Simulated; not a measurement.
# IrSn, RPBE: a self-consistent calculation at fixed positions

Program: an electronic-structure code (development build), plane waves with its own PAW datasets. The cell is a known structure type with other elements put in, at an estimated volume. It was generated, and needn't be a real material.

## Input

Lengths are in Å, energies in eV and positions fractional. Keys for the starting density, mixing and convergence are left out.

```yaml
crystal:
  lattice:
    - [3.207425, 0.0, 0.0]
    - [0.0, 3.207425, 0.0]
    - [0.0, 0.0, 3.207425]
  atoms:
    - { symbol: Ir, position: [0.5, 0.5, 0.5] }
    - { symbol: Sn, position: [0.0, 0.0, 0.0] }
kpoints:
  mp_grid: { grid: [6, 6, 6], shift: [0.0, 0.0, 0.0] }
magnetization:
  spin_polarized: false
scf:
  occupations: { method: fermi_dirac, width: 0.0801 }
  lower_state_search: "off"
hamiltonian:
  pseudopotentials: { kind: paw }
  xc: rpbe
basis:
  ecutwfc: 420
```

## Result

- Free energy: -17981.0761 eV per cell, -8990.5380 eV per atom (its zero depends on the PAW datasets)
- Energy extrapolated to zero smearing: -17981.0559 eV per cell
- Valence electrons: 31
- k-points at the start of the run: 20
- Spin: not polarised

Electrons near each atom are the smooth valence density's integral over a sphere (radii in Å: Ir 1.40, Sn 1.40). The spheres may overlap, only waves up to 11 Å⁻¹ are summed, and the values aren't ionic charges.

| Atom | Electrons |
|---|---|
| Ir 1 | 16.11 |
| Sn 2 | 12.51 |

Long-wave Fourier components of the smooth valence density, as the integral over the cell of the density times exp(-iG·r), in electrons:

| h k l | d, Å | Re | Im |
|---|---|---|---|
| 0 0 1 | 3.207 | -2.06 | 0.00 |
| 0 1 0 | 3.207 | -2.06 | 0.00 |
| 1 0 0 | 3.207 | -2.06 | 0.00 |
| 0 1 1 | 2.268 | 13.1 | 0.00 |
| 0 1 -1 | 2.268 | 13.1 | 0.00 |
| 1 0 1 | 2.268 | 13.1 | 0.00 |
| 1 0 -1 | 2.268 | 13.1 | 0.00 |
| 1 1 0 | 2.268 | 13.1 | 0.00 |
| 1 -1 0 | 2.268 | 13.1 | 0.00 |
| 1 1 1 | 1.852 | -0.17 | 0.00 |
| 1 1 -1 | 1.852 | -0.17 | 0.00 |
| 1 -1 1 | 1.852 | -0.17 | 0.00 |
| 1 -1 -1 | 1.852 | -0.17 | 0.00 |
| 0 0 2 | 1.604 | 7.22 | 0.00 |

This state isn't known to be the ground state.
